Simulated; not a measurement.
# Sm2Se8Ge2K2, PBE: a self-consistent calculation at fixed positions

Program: an electronic-structure code (development build), plane waves with its own PAW datasets. The cell matches entry 4310302 of the Crystallography Open Database, at 1.001 times its volume per atom.

## Input

Lengths are in Å, energies in eV and positions fractional. Keys for the starting density, mixing and convergence are left out.

```yaml
crystal:
  lattice:
    - [6.777369, 0.0, 0.0]
    - [0.0, 6.996865, 0.0]
    - [-2.803528, 0.0, 8.51445]
  atoms:
    - { symbol: Sm, position: [0.26828, 0.29671, 0.44717] }
    - { symbol: Sm, position: [0.73172, 0.79671, 0.55283] }
    - { symbol: Se, position: [0.4918, 0.0366, 0.7121] }
    - { symbol: Se, position: [0.5082, 0.5366, 0.2879] }
    - { symbol: Se, position: [0.5356, 0.5204, 0.7271] }
    - { symbol: Se, position: [0.4644, 0.0204, 0.2729] }
    - { symbol: Ge, position: [0.2825, 0.7623, 0.6787] }
    - { symbol: Ge, position: [0.7175, 0.2623, 0.3213] }
    - { symbol: Se, position: [0.9173, 0.26, 0.154] }
    - { symbol: Se, position: [0.0827, 0.76, 0.846] }
    - { symbol: Se, position: [0.07, 0.7017, 0.4205] }
    - { symbol: Se, position: [0.93, 0.2017, 0.5795] }
    - { symbol: K, position: [0.7537, 0.7864, 0.0623] }
    - { symbol: K, position: [0.2463, 0.2864, 0.9377] }
kpoints:
  mp_grid: { grid: [3, 3, 2], shift: [0.0, 0.0, 0.5] }
magnetization:
  spin_polarized: false
scf:
  occupations: { method: fermi_dirac }
  lower_state_search: "off"
hamiltonian:
  pseudopotentials: { kind: paw }
  xc: pbe
basis:
  ecutwfc: 420
```

## Result

- Free energy: -71913.5773 eV per cell, -5136.6841 eV per atom (its zero depends on the PAW datasets)
- Energy extrapolated to zero smearing: -71912.7720 eV per cell
- Valence electrons: 206
- k-points at the start of the run: 6
- Spin: not polarised

Electrons near each atom are the smooth valence density's integral over a sphere (radii in Å: Sm 1.40, Se 1.40, Ge 1.40, K 1.40). The spheres may overlap, only waves up to 11 Å⁻¹ are summed, and the values aren't ionic charges.

| Atom | Electrons |
|---|---|
| Sm 1 | 13.62 |
| Sm 2 | 13.62 |
| Se 3 | 15.07 |
| Se 4 | 15.07 |
| Se 5 | 15.06 |
| Se 6 | 15.06 |
| Ge 7 | 13.24 |
| Ge 8 | 13.24 |
| Se 9 | 15.06 |
| Se 10 | 15.06 |
| Se 11 | 15.06 |
| Se 12 | 15.06 |
| K 13 | 7.80 |
| K 14 | 7.80 |

Long-wave Fourier components of the smooth valence density, as its integral over the cell times exp(-iG·r), in electrons:

| h k l | d, Å | Re | Im |
|---|---|---|---|
| 0 0 1 | 8.514 | -44.6 | 0.00 |
| 1 0 0 | 6.437 | -13.7 | 0.00 |
| 1 0 -1 | 6.141 | -12.6 | 0.00 |
| 0 1 1 | 5.406 | -32.0 | 7.31 |
| 0 1 -1 | 5.406 | 32.0 | -7.31 |
| 1 1 0 | 4.737 | 10.2 | 3.47 |
| 1 -1 0 | 4.737 | -10.2 | 3.47 |
| 1 1 -1 | 4.616 | 3.15 | -9.56 |
| 1 -1 -1 | 4.616 | -3.15 | -9.56 |
| 1 0 1 | 4.502 | 25.4 | 0.00 |
| 0 0 2 | 4.257 | -30.6 | 0.00 |
| 1 0 -2 | 4.208 | 25.0 | 0.00 |
| 1 1 1 | 3.786 | -7.84 | -0.59 |
| 1 -1 1 | 3.786 | 7.84 | -0.59 |

This state isn't known to be the ground state.
